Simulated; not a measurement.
# AgIn2O6, a composed functional: a self-consistent calculation at fixed positions

Program: an electronic-structure code (development build), plane waves with its own PAW datasets. The cell is a known structure type with other elements put in, then strained and with its atoms displaced. It was generated, and needn't be a real material.

## Input

Lengths are in Å, energies in eV and positions fractional. Keys for the starting density, mixing and convergence are left out.

```yaml
crystal:
  lattice:
    - [5.324125, 0.076489, -0.006851]
    - [-2.595816, 4.606301, 0.041425]
    - [-0.006136, 0.039295, 4.838603]
  atoms:
    - { symbol: Ag, position: [0.995083, 0.988281, 0.001633] }
    - { symbol: In, position: [0.35028, 0.693424, 0.473262] }
    - { symbol: In, position: [0.656347, 0.313675, 0.475899] }
    - { symbol: O, position: [0.334832, 0.989667, 0.288695] }
    - { symbol: O, position: [0.994478, 0.32225, 0.272563] }
    - { symbol: O, position: [0.63433, 0.648697, 0.255819] }
    - { symbol: O, position: [0.030008, 0.654536, 0.707681] }
    - { symbol: O, position: [0.646101, 0.983874, 0.744479] }
    - { symbol: O, position: [0.3585, 0.345787, 0.731297] }
kpoints:
  mp_grid: { grid: [4, 4, 4], shift: [0.5, 0.5, 0.0] }
magnetization:
  spin_polarized: false
scf:
  occupations: { method: cold, width: 0.0123 }
  lower_state_search: "off"
hamiltonian:
  pseudopotentials: { kind: paw }
  xc: { exchange: b88, correlation: pbe }
basis:
  ecutwfc: 420
```

## Result

- Free energy: -22240.8815 eV per cell, -2471.2091 eV per atom (its zero depends on the PAW datasets)
- Energy extrapolated to zero smearing: -22240.8815 eV per cell
- Valence electrons: 81
- k-points at the start of the run: 32
- Spin: not polarised

Electrons near each atom are the smooth valence density's integral over a sphere (radii in Å: Ag 1.40, In 1.40, O 0.95). The spheres may overlap, only waves up to 11 Å⁻¹ are summed, and the values aren't ionic charges.

| Atom | Electrons |
|---|---|
| Ag 1 | 17.74 |
| In 2 | 12.46 |
| In 3 | 12.00 |
| O 4 | 5.73 |
| O 5 | 5.52 |
| O 6 | 5.59 |
| O 7 | 5.51 |
| O 8 | 5.52 |
| O 9 | 5.46 |

Long-wave Fourier components of the smooth valence density, as its integral over the cell times exp(-iG·r), in electrons:

| h k l | d, Å | Re | Im |
|---|---|---|---|
| 0 0 1 | 4.838 | -8.54 | -3.39 |
| 1 0 0 | 4.676 | 1.94 | -0.62 |
| 0 1 0 | 4.643 | 7.34 | 1.70 |
| 1 -1 0 | 4.562 | 3.18 | 0.47 |
| 0 1 1 | 3.377 | 19.0 | 1.23 |
| 1 0 1 | 3.372 | 22.2 | 2.39 |
| 1 0 -1 | 3.353 | 21.4 | 0.71 |
| 1 -1 -1 | 3.337 | 22.9 | 0.29 |
| 0 1 -1 | 3.323 | 19.5 | 0.15 |
| 1 -1 1 | 3.302 | 23.5 | 0.92 |
| 1 1 0 | 2.710 | 14.8 | -0.21 |
| 2 -1 0 | 2.661 | 10.5 | 0.64 |
| 1 -2 0 | 2.643 | 12.9 | 0.07 |
| 0 0 2 | 2.419 | 1.11 | 3.73 |

This state isn't known to be the ground state.
